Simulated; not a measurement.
# Ga2Ca2N2, PBE: a self-consistent calculation at fixed positions

Program: an electronic-structure code (development build), plane waves with its own PAW datasets. The cell is strained, with displaced atoms. It was generated, and needn't be a real material.

## Input

Lengths are in Å, energies in eV and positions fractional. Keys for the starting density, mixing and convergence are left out.

```yaml
crystal:
  lattice:
    - [3.760027, -0.11301, -0.029754]
    - [-0.11301, 3.445328, 0.047665]
    - [-0.062992, 0.100911, 7.669483]
  atoms:
    - { symbol: Ga, position: [0.984564, 0.442797, 0.103043] }
    - { symbol: Ga, position: [0.439133, 0.997156, 0.937322] }
    - { symbol: Ca, position: [0.947413, 0.475593, 0.662001] }
    - { symbol: Ca, position: [0.429549, 0.986134, 0.34169] }
    - { symbol: "N", position: [0.005613, 0.464941, 0.348303] }
    - { symbol: "N", position: [0.47595, 0.0101, 0.658282] }
kpoints:
  mp_grid: { grid: [5, 5, 3], shift: [0.5, 0.0, 0.5] }
magnetization:
  spin_polarized: false
scf:
  occupations: { method: fermi_dirac }
  lower_state_search: "off"
hamiltonian:
  pseudopotentials: { kind: paw }
  xc: pbe
basis:
  ecutwfc: 420
```

## Result

- Free energy: -11971.0499 eV per cell, -1995.1750 eV per atom (its zero depends on the PAW datasets)
- Energy extrapolated to zero smearing: -11971.0269 eV per cell
- Valence electrons: 56
- k-points at the start of the run: 38
- Spin: not polarised

Electrons near each atom are the smooth valence density's integral over a sphere (radii in Å: Ga 1.40, Ca 1.40, N 1.02). The spheres may overlap, only waves up to 11 Å⁻¹ are summed, and the values aren't ionic charges.

| Atom | Electrons |
|---|---|
| Ga 1 | 12.29 |
| Ga 2 | 11.96 |
| Ca 3 | 8.61 |
| Ca 4 | 8.67 |
| N 5 | 4.80 |
| N 6 | 4.66 |

Long-wave Fourier components of the smooth valence density, as its integral over the cell times exp(-iG·r), in electrons:

| h k l | d, Å | Re | Im |
|---|---|---|---|
| 0 0 1 | 7.667 | 5.86 | -2.42 |
| 0 0 2 | 3.833 | 1.21 | -2.36 |
| 1 0 0 | 3.754 | 1.01 | -4.26 |
| 0 1 0 | 3.439 | 0.75 | -4.77 |
| 1 0 -1 | 3.391 | 0.87 | 3.99 |
| 1 0 1 | 3.352 | -2.43 | -7.54 |
| 0 1 1 | 3.169 | 0.30 | 3.13 |
| 0 1 -1 | 3.108 | 2.86 | -6.46 |
| 1 0 -2 | 2.702 | -9.53 | 14.8 |
| 1 0 2 | 2.662 | 2.85 | -18.0 |
| 1 -1 0 | 2.619 | -31.4 | -3.28 |
| 0 1 2 | 2.594 | 0.15 | 16.4 |
| 0 0 3 | 2.556 | 16.0 | -0.82 |
| 0 1 -2 | 2.527 | 7.11 | -16.7 |

This state isn't known to be the ground state.
